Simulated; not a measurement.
# DyBrBi2O4, PBE: a self-consistent calculation at fixed positions

Program: an electronic-structure code (development build), plane waves with its own PAW datasets. The cell is strained, with displaced atoms. It was generated, and needn't be a real material.

## Input

Lengths are in Å, energies in eV and positions fractional. Keys for the starting density, mixing and convergence are left out.

```yaml
crystal:
  lattice:
    - [3.897557, -0.045824, -0.044723]
    - [-0.045824, 3.746139, 0.000997]
    - [-0.105607, 0.002354, 8.966193]
  atoms:
    - { symbol: Dy, position: [0.020273, 0.970444, 0.988261] }
    - { symbol: Br, position: [0.047623, 0.980061, 0.513848] }
    - { symbol: Bi, position: [0.48244, 0.455598, 0.723628] }
    - { symbol: Bi, position: [0.510822, 0.509957, 0.283405] }
    - { symbol: O, position: [0.505018, 0.033136, 0.852873] }
    - { symbol: O, position: [0.989716, 0.460004, 0.850162] }
    - { symbol: O, position: [0.489146, 0.974777, 0.166527] }
    - { symbol: O, position: [0.018496, 0.4947, 0.151635] }
kpoints:
  mp_grid: { grid: [5, 5, 2], shift: [0.0, 0.5, 0.0] }
magnetization:
  spin_polarized: false
scf:
  occupations: { method: fermi_dirac }
  lower_state_search: "off"
hamiltonian:
  pseudopotentials: { kind: paw }
  xc: pbe
basis:
  ecutwfc: 420
```

## Result

- Free energy: -40451.3609 eV per cell, -5056.4201 eV per atom (its zero depends on the PAW datasets)
- Energy extrapolated to zero smearing: -40451.0150 eV per cell
- Valence electrons: 81
- k-points at the start of the run: 26
- Spin: not polarised

Electrons near each atom are the smooth valence density's integral over a sphere (radii in Å: Dy 1.40, Br 1.40, Bi 1.40, O 0.95). The spheres may overlap, only waves up to 11 Å⁻¹ are summed, and the values aren't ionic charges.

| Atom | Electrons |
|---|---|
| Dy 1 | 18.02 |
| Br 2 | 6.12 |
| Bi 3 | 12.93 |
| Bi 4 | 12.85 |
| O 5 | 5.79 |
| O 6 | 5.73 |
| O 7 | 5.72 |
| O 8 | 5.66 |

Long-wave Fourier components of the smooth valence density, as the integral over the cell of the density times exp(-iG·r), in electrons:

| h k l | d, Å | Re | Im |
|---|---|---|---|
| 0 0 1 | 8.964 | 20.5 | 1.57 |
| 0 0 2 | 4.482 | -7.26 | 2.88 |
| 1 0 0 | 3.896 | -0.85 | -3.97 |
| 0 1 0 | 3.745 | -0.45 | -0.52 |
| 1 0 -1 | 3.604 | 13.6 | -2.49 |
| 1 0 1 | 3.543 | 14.9 | 0.74 |
| 0 1 1 | 3.456 | 18.1 | 2.69 |
| 0 1 -1 | 3.456 | 8.12 | 0.02 |
| 0 0 3 | 2.988 | 0.59 | 4.73 |
| 1 0 -2 | 2.975 | 31.6 | -2.21 |
| 1 0 2 | 2.907 | 27.8 | -1.52 |
| 0 1 2 | 2.874 | 28.8 | 5.42 |
| 0 1 -2 | 2.874 | 26.2 | 3.27 |
| 1 -1 0 | 2.733 | 10.6 | -4.79 |

This state isn't known to be the ground state. Spin polarisation was switched off, and a magnetic state may lie much lower.
